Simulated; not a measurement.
# GeTe6Cs2, r2SCAN: a self-consistent calculation at fixed positions

Program: an electronic-structure code (development build), plane waves with its own PAW datasets. The cell is a known structure type with other elements put in, at an estimated volume. It was generated, and needn't be a real material.

## Input

Lengths are in Å, energies in eV and positions fractional. Keys for the starting density, mixing and convergence are left out.

```yaml
crystal:
  lattice:
    - [7.604467, 0.0, 0.0]
    - [-3.802234, 6.585665, 0.0]
    - [0.0, 0.0, 5.982391]
  atoms:
    - { symbol: Ge, position: [0.0, 0.0, 0.0] }
    - { symbol: Te, position: [0.3027, 0.15135, 0.2165] }
    - { symbol: Te, position: [0.84865, 0.15135, 0.2165] }
    - { symbol: Te, position: [0.84865, 0.6973, 0.2165] }
    - { symbol: Te, position: [0.15135, 0.3027, 0.7835] }
    - { symbol: Te, position: [0.15135, 0.84865, 0.7835] }
    - { symbol: Te, position: [0.6973, 0.84865, 0.7835] }
    - { symbol: Cs, position: [0.3333, 0.6667, 0.30027] }
    - { symbol: Cs, position: [0.6667, 0.3333, 0.69973] }
kpoints:
  mp_grid: { grid: [3, 3, 3], shift: [0.0, 0.0, 0.0] }
magnetization:
  spin_polarized: false
scf:
  occupations: { method: fermi_dirac, width: 0.0156 }
  lower_state_search: "off"
hamiltonian:
  pseudopotentials: { kind: paw }
  xc: r2scan
basis:
  ecutwfc: 500
```

## Result

- Free energy: -57641.2510 eV per cell, -6404.5834 eV per atom (its zero depends on the PAW datasets)
- Energy extrapolated to zero smearing: -57641.2495 eV per cell
- Valence electrons: 128
- k-points at the start of the run: 10
- Spin: not polarised

Electrons near each atom are the smooth valence density's integral over a sphere (radii in Å: Ge 1.40, Te 1.40, Cs 1.40). The spheres may overlap, only waves up to 11 Å⁻¹ are summed, and the values aren't ionic charges.

| Atom | Electrons |
|---|---|
| Ge 1 | 14.23 |
| Te 2 | 14.17 |
| Te 3 | 14.17 |
| Te 4 | 14.17 |
| Te 5 | 14.17 |
| Te 6 | 14.17 |
| Te 7 | 14.17 |
| Cs 8 | 6.72 |
| Cs 9 | 6.72 |

Long-wave Fourier components of the smooth valence density, as its integral over the cell times exp(-iG·r), in electrons:

| h k l | d, Å | Re | Im |
|---|---|---|---|
| 0 1 0 | 6.586 | 29.3 | 0.00 |
| 1 0 0 | 6.586 | 29.3 | 0.00 |
| 1 -1 0 | 6.586 | 29.3 | 0.00 |
| 0 0 1 | 5.982 | 25.6 | 0.00 |
| 0 1 1 | 4.428 | 9.57 | 0.00 |
| 0 1 -1 | 4.428 | 25.0 | 0.00 |
| 1 0 1 | 4.428 | 25.0 | 0.00 |
| 1 0 -1 | 4.428 | 9.57 | 0.00 |
| 1 -1 1 | 4.428 | 9.57 | 0.00 |
| 1 -1 -1 | 4.428 | 25.0 | 0.00 |
| 1 1 0 | 3.802 | -1.00 | 0.00 |
| 1 -2 0 | 3.802 | -1.00 | 0.00 |
| 2 -1 0 | 3.802 | -1.00 | 0.00 |
| 0 2 0 | 3.293 | -22.4 | 0.00 |

This state isn't known to be the ground state.
